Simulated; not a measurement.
# SiP, PBE: a self-consistent calculation at fixed positions

Program: an electronic-structure code (development build), plane waves with its own PAW datasets. The cell is a known structure type with other elements put in, at an estimated volume. It was generated, and needn't be a real material.

## Input

Lengths are in Å, energies in eV and positions fractional. Keys for the starting density, mixing and convergence are left out.

```yaml
crystal:
  lattice:
    - [3.02503, 0.0, 0.0]
    - [0.0, 3.02503, 0.0]
    - [0.0, 0.0, 3.02503]
  atoms:
    - { symbol: Si, position: [0.5, 0.5, 0.5] }
    - { symbol: P, position: [0.0, 0.0, 0.0] }
kpoints:
  mp_grid: { grid: [6, 6, 6], shift: [0.0, 0.0, 0.0] }
magnetization:
  spin_polarized: false
scf:
  occupations: { method: fermi_dirac }
  lower_state_search: "off"
hamiltonian:
  pseudopotentials: { kind: paw }
  xc: pbe
basis:
  ecutwfc: 420
```

## Result

- Free energy: -1390.4742 eV per cell, -695.2371 eV per atom (its zero depends on the PAW datasets)
- Energy extrapolated to zero smearing: -1390.4564 eV per cell
- Valence electrons: 9
- k-points at the start of the run: 20
- Spin: not polarised

Electrons near each atom are the smooth valence density's integral over a sphere (radii in Å: Si 1.40, P 1.39). The spheres may overlap, only waves up to 11 Å⁻¹ are summed, and the values aren't ionic charges.

| Atom | Electrons |
|---|---|
| Si 1 | 3.37 |
| P 2 | 4.64 |

Long-wave Fourier components of the smooth valence density, as its integral over the cell times exp(-iG·r), in electrons:

| h k l | d, Å | Re | Im |
|---|---|---|---|
| 0 0 1 | 3.025 | 0.73 | 0.00 |
| 0 1 0 | 3.025 | 0.73 | 0.00 |
| 1 0 0 | 3.025 | 0.73 | 0.00 |
| 0 1 1 | 2.139 | 0.63 | 0.00 |
| 0 1 -1 | 2.139 | 0.63 | 0.00 |
| 1 0 1 | 2.139 | 0.63 | 0.00 |
| 1 0 -1 | 2.139 | 0.63 | 0.00 |
| 1 1 0 | 2.139 | 0.63 | 0.00 |
| 1 -1 0 | 2.139 | 0.63 | 0.00 |
| 1 1 1 | 1.746 | 0.12 | 0.00 |
| 1 1 -1 | 1.746 | 0.12 | 0.00 |
| 1 -1 1 | 1.746 | 0.12 | 0.00 |
| 1 -1 -1 | 1.746 | 0.12 | 0.00 |
| 0 0 2 | 1.512 | -0.42 | 0.00 |

This state isn't known to be the ground state.
